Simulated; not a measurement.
# Be2Ni2, PBE: a self-consistent calculation at fixed positions

Program: an electronic-structure code (development build), plane waves with its own PAW datasets. The cell is a known structure type with other elements put in, at an estimated volume. It was generated, and needn't be a real material.

## Input

Lengths are in Å, energies in eV and positions fractional. Keys for the starting density, mixing and convergence are left out.

```yaml
crystal:
  lattice:
    - [2.666483, 0.0, 0.0]
    - [0.0, 2.666483, 0.0]
    - [0.0, 0.0, 5.332966]
  atoms:
    - { symbol: Be, position: [0.0, 0.0, 0.0] }
    - { symbol: Ni, position: [0.5, 0.5, 0.25], spin: 1.5, spin_axis: [-0.95389, -0.1859, -0.23568] }
    - { symbol: Be, position: [0.0, 0.0, 0.5] }
    - { symbol: Ni, position: [0.5, 0.5, 0.75], spin: 1.5, spin_axis: [0.56395, 0.56246, -0.60464] }
kpoints:
  mp_grid: { grid: [7, 7, 4], shift: [0.0, 0.0, 0.5] }
magnetization:
  noncollinear: true
  spin_orbit: false
scf:
  occupations: { method: methfessel_paxton, width: 0.0359 }
hamiltonian:
  pseudopotentials: { kind: paw }
  xc: pbe
basis:
  ecutwfc: 420
```

## Result

The moments were held by a constraint that the input above leaves out: spin_locking {"lock_directions": true}.

- Free energy: -11866.7530 eV per cell, -2966.6883 eV per atom (its zero depends on the PAW datasets)
- Energy extrapolated to zero smearing: -11866.7530 eV per cell
- Valence electrons: 40
- k-points at the start of the run: 20
- Spin: spinor wavefunctions
- Total spin moment of the cell: about (0.0, 0.0, -0.1) μB

Electrons near each atom are the smooth valence density's integral over a sphere (radii in Å: Be 1.31, Ni 1.38). The spheres may overlap, only waves up to 11 Å⁻¹ are summed, and the values aren't ionic charges. The spin moments are the program's own, under a smooth weight round each atom that overlaps its neighbours', so an atom can show some of a neighbour's spin and they needn't add up to the total.

| Atom | Electrons | Spin moment (x, y, z), μB |
|---|---|---|
| Be 1 | 2.26 | 0.00, 0.00, -0.01 |
| Ni 2 | 18.01 | -0.05, 0.00, -0.03 |
| Be 3 | 2.26 | 0.00, 0.00, -0.01 |
| Ni 4 | 18.01 | 0.02, 0.03, -0.04 |

Long-wave Fourier components of the smooth valence density, as its integral over the cell times exp(-iG·r), in electrons:

| h k l | d, Å | Re | Im |
|---|---|---|---|
| 0 0 2 | 2.667 | -24.7 | 0.00 |
| 0 1 0 | 2.667 | -24.7 | 0.00 |
| 1 0 0 | 2.667 | -24.7 | 0.00 |
| 0 1 2 | 1.885 | 19.8 | 0.00 |
| 0 1 -2 | 1.885 | 19.8 | 0.00 |
| 1 0 2 | 1.885 | 19.8 | 0.00 |
| 1 0 -2 | 1.885 | 19.8 | 0.00 |
| 1 1 0 | 1.885 | 19.8 | 0.00 |
| 1 -1 0 | 1.885 | 19.8 | 0.00 |
| 1 1 2 | 1.540 | -16.3 | 0.00 |
| 1 1 -2 | 1.540 | -16.3 | 0.00 |
| 1 -1 2 | 1.540 | -16.3 | 0.00 |
| 1 -1 -2 | 1.540 | -16.3 | 0.00 |
| 0 0 4 | 1.333 | 13.2 | 0.00 |
